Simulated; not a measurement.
# Sr2Os2Bi2Sb, a composed functional: a self-consistent calculation at fixed positions

Program: an electronic-structure code (development build), plane waves with its own PAW datasets. The cell is a crystal's, with a point defect. It was generated, and needn't be a real material.

## Input

Lengths are in Å, energies in eV and positions fractional. Keys for the starting density, mixing and convergence are left out.

```yaml
crystal:
  lattice:
    - [5.113819, 0.002604, -0.054571]
    - [-2.554654, 4.205902, 0.009721]
    - [-0.0999, -0.037129, 8.985553]
  atoms:
    - { symbol: Sr, position: [0.008427, 0.018721, 0.00458] }
    - { symbol: Sr, position: [0.988724, 0.994329, 0.49853] }
    - { symbol: Os, position: [0.322364, 0.636373, 0.749855] }
    - { symbol: Os, position: [0.678534, 0.376201, 0.257246] }
    - { symbol: Bi, position: [0.360725, 0.69938, 0.263309] }
    - { symbol: Bi, position: [0.649995, 0.35157, 0.742817] }
    - { symbol: Sb, position: [0.328532, 0.622337, 0.011547] }
kpoints:
  mp_grid: { grid: [4, 4, 2], shift: [0.5, 0.5, 0.5] }
magnetization:
  spin_polarized: false
scf:
  occupations: { method: gaussian, width: 0.0153 }
  lower_state_search: "off"
hamiltonian:
  pseudopotentials: { kind: paw }
  xc: { exchange: r2scan, correlation: pbe }
basis:
  ecutwfc: 500
```

## Result

- Free energy: -61209.5919 eV per cell, -8744.2274 eV per atom (its zero depends on the PAW datasets)
- Energy extrapolated to zero smearing: -61209.5919 eV per cell
- Valence electrons: 97
- k-points at the start of the run: 16
- Spin: not polarised

Electrons near each atom are the smooth valence density's integral over a sphere (radii in Å: Sr 1.40, Os 1.40, Bi 1.40, Sb 1.40). The spheres may overlap, only waves up to 11 Å⁻¹ are summed, and the values aren't ionic charges.

| Atom | Electrons |
|---|---|
| Sr 1 | 8.26 |
| Sr 2 | 7.99 |
| Os 3 | 14.84 |
| Os 4 | 14.59 |
| Bi 5 | 13.20 |
| Bi 6 | 12.86 |
| Sb 7 | 13.91 |

Long-wave Fourier components of the smooth valence density, as its integral over the cell times exp(-iG·r), in electrons:

| h k l | d, Å | Re | Im |
|---|---|---|---|
| 0 0 1 | 8.984 | 11.5 | -1.28 |
| 0 0 2 | 4.492 | -21.6 | 0.04 |
| 1 0 0 | 4.371 | -16.2 | -9.34 |
| 1 -1 0 | 4.368 | -7.62 | 10.0 |
| 0 1 0 | 4.207 | -21.3 | 9.33 |
| 1 0 -1 | 3.967 | -8.19 | -11.1 |
| 1 -1 -1 | 3.950 | 0.48 | 9.32 |
| 1 -1 1 | 3.906 | -4.77 | 12.2 |
| 1 0 1 | 3.896 | 0.12 | -9.79 |
| 0 1 -1 | 3.822 | -8.07 | 8.17 |
| 0 1 1 | 3.798 | -5.36 | 4.58 |
| 1 0 -2 | 3.169 | 24.3 | -8.00 |
| 1 -1 -2 | 3.154 | 20.7 | 11.1 |
| 1 -1 2 | 3.109 | 20.7 | 9.66 |

This state isn't known to be the ground state.
